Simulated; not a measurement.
# P8Pa6, a composed functional: a self-consistent calculation at fixed positions

Program: an electronic-structure code (development build), plane waves with its own PAW datasets. The cell is strained, with displaced atoms. It was generated, and needn't be a real material.

## Input

Lengths are in Å, energies in eV and positions fractional. Keys for the starting density, mixing and convergence are left out.

```yaml
crystal:
  lattice:
    - [-4.183039, 4.056221, 4.096001]
    - [4.115279, -4.041545, 4.013565]
    - [4.421293, 4.279799, -4.081325]
  atoms:
    - { symbol: P, position: [0.12499, 0.150299, 0.144039] }
    - { symbol: P, position: [0.901554, 0.530566, 0.035804] }
    - { symbol: P, position: [0.460759, 0.005795, 0.347388] }
    - { symbol: P, position: [0.989684, 0.827135, 0.502339] }
    - { symbol: P, position: [0.333922, 0.483818, 0.99412] }
    - { symbol: P, position: [0.664743, 0.676216, 0.636577] }
    - { symbol: P, position: [0.032853, 0.348212, 0.51552] }
    - { symbol: P, position: [0.511003, 0.010291, 0.861385] }
    - { symbol: Pa, position: [0.223738, 0.611092, 0.383561] }
    - { symbol: Pa, position: [0.345308, 0.183148, 0.59161] }
    - { symbol: Pa, position: [0.773245, 0.928745, 0.158988] }
    - { symbol: Pa, position: [0.125606, 0.752279, 0.885549] }
    - { symbol: Pa, position: [0.625578, 0.384484, 0.256524] }
    - { symbol: Pa, position: [0.876533, 0.097477, 0.746997] }
kpoints:
  mp_grid: { grid: [3, 3, 3], shift: [0.5, 0.5, 0.5] }
magnetization:
  spin_polarized: false
scf:
  occupations: { method: fermi_dirac }
  lower_state_search: "off"
hamiltonian:
  pseudopotentials: { kind: paw }
  xc: { exchange: slater, correlation: pbe }
basis:
  ecutwfc: 420
```

## Result

- Free energy: -84731.1828 eV per cell, -6052.2273 eV per atom (its zero depends on the PAW datasets)
- Energy extrapolated to zero smearing: -84730.9076 eV per cell
- Valence electrons: 118
- k-points at the start of the run: 14
- Spin: not polarised

Electrons near each atom are the smooth valence density's integral over a sphere (radii in Å: P 1.39, Pa 1.40). The spheres may overlap, only waves up to 11 Å⁻¹ are summed, and the values aren't ionic charges.

| Atom | Electrons |
|---|---|
| P 1 | 4.85 |
| P 2 | 4.70 |
| P 3 | 4.83 |
| P 4 | 4.92 |
| P 5 | 4.50 |
| P 6 | 4.70 |
| P 7 | 4.82 |
| P 8 | 4.69 |
| Pa 9 | 9.88 |
| Pa 10 | 9.88 |
| Pa 11 | 9.78 |
| Pa 12 | 9.75 |
| Pa 13 | 9.71 |
| Pa 14 | 9.82 |

Long-wave Fourier components of the smooth valence density, as the integral over the cell of the density times exp(-iG·r), in electrons:

| h k l | d, Å | Re | Im |
|---|---|---|---|
| 0 0 1 | 6.132 | -3.46 | -3.69 |
| 1 0 -1 | 5.924 | -0.09 | 0.60 |
| 0 1 0 | 5.828 | 6.32 | -0.16 |
| 1 0 0 | 5.821 | 6.51 | -2.96 |
| 0 1 -1 | 5.797 | 2.16 | -3.78 |
| 1 -1 0 | 5.795 | -1.18 | -0.58 |
| 1 -1 -1 | 4.263 | -1.17 | 1.70 |
| 1 -1 1 | 4.163 | -2.45 | 2.41 |
| 1 1 -1 | 4.054 | 2.75 | 4.54 |
| 1 0 -2 | 3.521 | -7.29 | -15.6 |
| 0 1 1 | 3.486 | 2.12 | 12.7 |
| 0 1 -2 | 3.466 | 3.58 | 12.4 |
| 1 0 1 | 3.456 | 6.86 | 11.3 |
| 1 1 -2 | 3.396 | -4.74 | -11.0 |

This state isn't known to be the ground state.
